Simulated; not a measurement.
# Zr2N2, PBE: a self-consistent calculation at fixed positions

Program: an electronic-structure code (development build), plane waves with its own PAW datasets. The cell is strained, with displaced atoms. It was generated, and needn't be a real material.

## Input

Lengths are in Å, energies in eV and positions fractional. Keys for the starting density, mixing and convergence are left out.

```yaml
crystal:
  lattice:
    - [-2.346887, 4.554281, 2.280062]
    - [2.267471, -0.035744, 2.272135]
    - [2.217915, 2.205749, 0.013811]
  atoms:
    - { symbol: Zr, position: [0.966232, 0.973293, 0.029795] }
    - { symbol: Zr, position: [0.487715, 0.615291, 0.969854] }
    - { symbol: "N", position: [0.243898, 0.741504, 0.562738] }
    - { symbol: "N", position: [0.758436, 0.200917, 0.565949] }
kpoints:
  mp_grid: { grid: [4, 7, 7], shift: [0.5, 0.0, 0.5] }
magnetization:
  spin_polarized: false
scf:
  occupations: { method: fermi_dirac }
  lower_state_search: "off"
hamiltonian:
  pseudopotentials: { kind: paw }
  xc: pbe
basis:
  ecutwfc: 420
```

## Result

- Free energy: -9140.8643 eV per cell, -2285.2161 eV per atom (its zero depends on the PAW datasets)
- Energy extrapolated to zero smearing: -9140.8416 eV per cell
- Valence electrons: 34
- k-points at the start of the run: 98
- Spin: not polarised

Electrons near each atom are the smooth valence density's integral over a sphere (radii in Å: Zr 1.40, N 1.02). The spheres may overlap, only waves up to 11 Å⁻¹ are summed, and the values aren't ionic charges.

| Atom | Electrons |
|---|---|
| Zr 1 | 10.68 |
| Zr 2 | 10.73 |
| N 3 | 5.03 |
| N 4 | 5.20 |

Long-wave Fourier components of the smooth valence density, as its integral over the cell times exp(-iG·r), in electrons:

| h k l | d, Å | Re | Im |
|---|---|---|---|
| 1 0 0 | 5.294 | 0.23 | 1.24 |
| 0 1 0 | 2.739 | 2.10 | 4.65 |
| 0 1 1 | 2.703 | 0.02 | 2.76 |
| 1 0 1 | 2.680 | -0.12 | -1.10 |
| 2 0 0 | 2.647 | 3.50 | 2.99 |
| 1 -1 0 | 2.641 | 2.66 | 5.08 |
| 1 1 1 | 2.585 | 3.38 | 0.15 |
| 0 0 1 | 2.564 | 4.08 | 2.39 |
| 1 1 0 | 2.267 | 12.0 | -0.04 |
| 1 -1 -1 | 2.261 | 12.1 | 4.31 |
| 2 0 1 | 2.249 | 12.2 | 0.17 |
| 2 -1 0 | 2.109 | 0.12 | -1.70 |
| 2 1 1 | 2.069 | 0.09 | 2.53 |
| 1 0 -1 | 2.057 | -0.37 | 1.58 |

This state isn't known to be the ground state.
